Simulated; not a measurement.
# Cu4La2, PBE: a self-consistent calculation at fixed positions

Program: an electronic-structure code (development build), plane waves with its own PAW datasets. The cell is a known structure type with other elements put in, at an estimated volume. It was generated, and needn't be a real material.

## Input

Lengths are in Å, energies in eV and positions fractional. Keys for the starting density, mixing and convergence are left out.

```yaml
crystal:
  lattice:
    - [3.42855834, 3.44609635, 0.0]
    - [-3.42855834, 3.44609635, 0.0]
    - [1.71427917, 1.72304817, -4.20732817]
  atoms:
    - { symbol: Cu, position: [0.339, 0.0, 0.322], spin: 1, spin_axis: [0.35281, 0.35461, -0.86589] }
    - { symbol: Cu, position: [0.839, 0.5, 0.322], spin: 1, spin_axis: [0.35281, 0.35461, -0.86589] }
    - { symbol: Cu, position: [0.161, 0.5, 0.678], spin: 1, spin_axis: [0.35281, 0.35461, -0.86589] }
    - { symbol: Cu, position: [0.661, 0.0, 0.678], spin: 1, spin_axis: [0.35281, 0.35461, -0.86589] }
    - { symbol: La, position: [0.0, 0.0, 0.0] }
    - { symbol: La, position: [0.5, 0.5, 0.0] }
kpoints:
  mp_grid: { grid: [4, 4, 4], shift: [0.0, 0.5, 0.5] }
magnetization:
  noncollinear: true
  spin_orbit: false
scf:
  occupations: { method: fermi_dirac }
hamiltonian:
  pseudopotentials: { kind: paw }
  xc: pbe
basis:
  ecutwfc: 420
```

## Result

- Free energy: -38999.2950 eV per cell, -6499.8825 eV per atom (its zero depends on the PAW datasets)
- Energy extrapolated to zero smearing: -38999.2619 eV per cell
- Valence electrons: 98
- k-points at the start of the run: 20
- Spin: spinor wavefunctions, with every site's spin moment under 0.01 μB

Electrons near each atom are the smooth valence density's integral over a sphere (radii in Å: Cu 1.40, La 1.40). The spheres may overlap, only waves up to 11 Å⁻¹ are summed, and the values aren't ionic charges.

| Atom | Electrons |
|---|---|
| Cu 1 | 18.64 |
| Cu 2 | 18.64 |
| Cu 3 | 18.64 |
| Cu 4 | 18.64 |
| La 5 | 8.58 |
| La 6 | 8.58 |

Long-wave Fourier components of the smooth valence density, as the integral over the cell of the density times exp(-iG·r), in electrons:

| h k l | d, Å | Re | Im |
|---|---|---|---|
| 0 0 1 | 4.207 | -16.0 | 0.00 |
| 1 1 0 | 3.189 | -22.9 | 0.00 |
| 1 1 1 | 3.189 | -22.9 | 0.00 |
| 1 -1 0 | 3.175 | -22.9 | 0.00 |
| 1 -1 1 | 3.175 | -22.9 | 0.00 |
| 0 2 0 | 2.430 | 57.2 | 0.00 |
| 2 0 1 | 2.430 | 57.2 | 0.00 |
| 1 1 2 | 2.175 | 51.7 | 0.00 |
| 1 1 -1 | 2.175 | 51.7 | 0.00 |
| 1 -1 2 | 2.171 | 51.6 | 0.00 |
| 1 -1 -1 | 2.171 | 51.6 | 0.00 |
| 0 2 1 | 2.105 | -17.0 | 0.00 |
| 0 2 -1 | 2.105 | -17.0 | 0.00 |
| 2 0 0 | 2.105 | -17.0 | 0.00 |

This state isn't known to be the ground state.
